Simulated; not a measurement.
# F6FeSn, r2SCAN: a self-consistent calculation at fixed positions

Program: an electronic-structure code (development build), plane waves with its own PAW datasets. The cell matches entry 1537432 of the Crystallography Open Database, at 0.989 times its volume per atom.

## Input

Lengths are in Å, energies in eV and positions fractional. Keys for the starting density, mixing and convergence are left out.

```yaml
crystal:
  lattice:
    - [2.6248313, 1.51544909, 4.66957987]
    - [-2.6248313, 1.51544909, 4.66957987]
    - [0.0, -3.03089818, 4.66957987]
  atoms:
    - { symbol: F, position: [0.421, 0.809, 0.019] }
    - { symbol: F, position: [0.019, 0.421, 0.809] }
    - { symbol: F, position: [0.809, 0.019, 0.421] }
    - { symbol: F, position: [0.579, 0.191, 0.981] }
    - { symbol: F, position: [0.981, 0.579, 0.191] }
    - { symbol: F, position: [0.191, 0.981, 0.579] }
    - { symbol: Fe, position: [0.5, 0.5, 0.5] }
    - { symbol: Sn, position: [0.0, 0.0, 0.0] }
kpoints:
  mp_grid: { grid: [4, 4, 4], shift: [0.5, 0.5, 0.5] }
magnetization:
  spin_polarized: true
scf:
  occupations: { method: fermi_dirac }
hamiltonian:
  pseudopotentials: { kind: paw }
  xc: r2scan
basis:
  ecutwfc: 500
```

## Result

- Free energy: -15384.4336 eV per cell, -1923.0542 eV per atom (its zero depends on the PAW datasets)
- Energy extrapolated to zero smearing: -15384.4318 eV per cell
- Valence electrons: 72
- k-points at the start of the run: 32 (the crystal's symmetry wasn't imposed)
- Spin: collinear
- Total spin moment of the cell: about 4.0 μB

Electrons near each atom are the smooth valence density's integral over a sphere (radii in Å: F 0.96, Fe 1.40, Sn 1.40). The spheres may overlap, only waves up to 11 Å⁻¹ are summed, and the values aren't ionic charges. The spin moments are the program's own, from other spheres that don't overlap.

| Atom | Electrons | Spin moment, μB |
|---|---|---|
| F 1 | 6.72 | 0.02 |
| F 2 | 6.72 | 0.02 |
| F 3 | 6.72 | 0.02 |
| F 4 | 6.72 | 0.02 |
| F 5 | 6.72 | 0.02 |
| F 6 | 6.72 | 0.02 |
| Fe 7 | 14.39 | 3.69 |
| Sn 8 | 12.67 | 0.00 |

Long-wave Fourier components of the smooth valence density, as its integral over the cell times exp(-iG·r), in electrons:

| h k l | d, Å | Re | Im |
|---|---|---|---|
| 1 1 1 | 4.670 | -2.55 | 0.00 |
| 0 0 1 | 4.324 | 3.11 | 0.00 |
| 0 1 0 | 4.324 | 3.07 | 0.00 |
| 1 0 0 | 4.324 | 3.12 | 0.00 |
| 1 1 0 | 3.813 | 17.6 | 0.00 |
| 0 1 1 | 3.813 | 17.7 | 0.00 |
| 1 0 1 | 3.813 | 17.7 | 0.00 |
| 1 1 2 | 2.774 | 21.7 | 0.00 |
| 1 2 1 | 2.774 | 21.8 | 0.00 |
| 2 1 1 | 2.774 | 21.7 | 0.00 |
| 0 1 -1 | 2.625 | 4.20 | 0.00 |
| 1 0 -1 | 2.625 | 4.11 | 0.00 |
| 1 -1 0 | 2.625 | 4.20 | 0.00 |
| 2 2 1 | 2.385 | -7.77 | 0.00 |

This state isn't known to be the ground state.
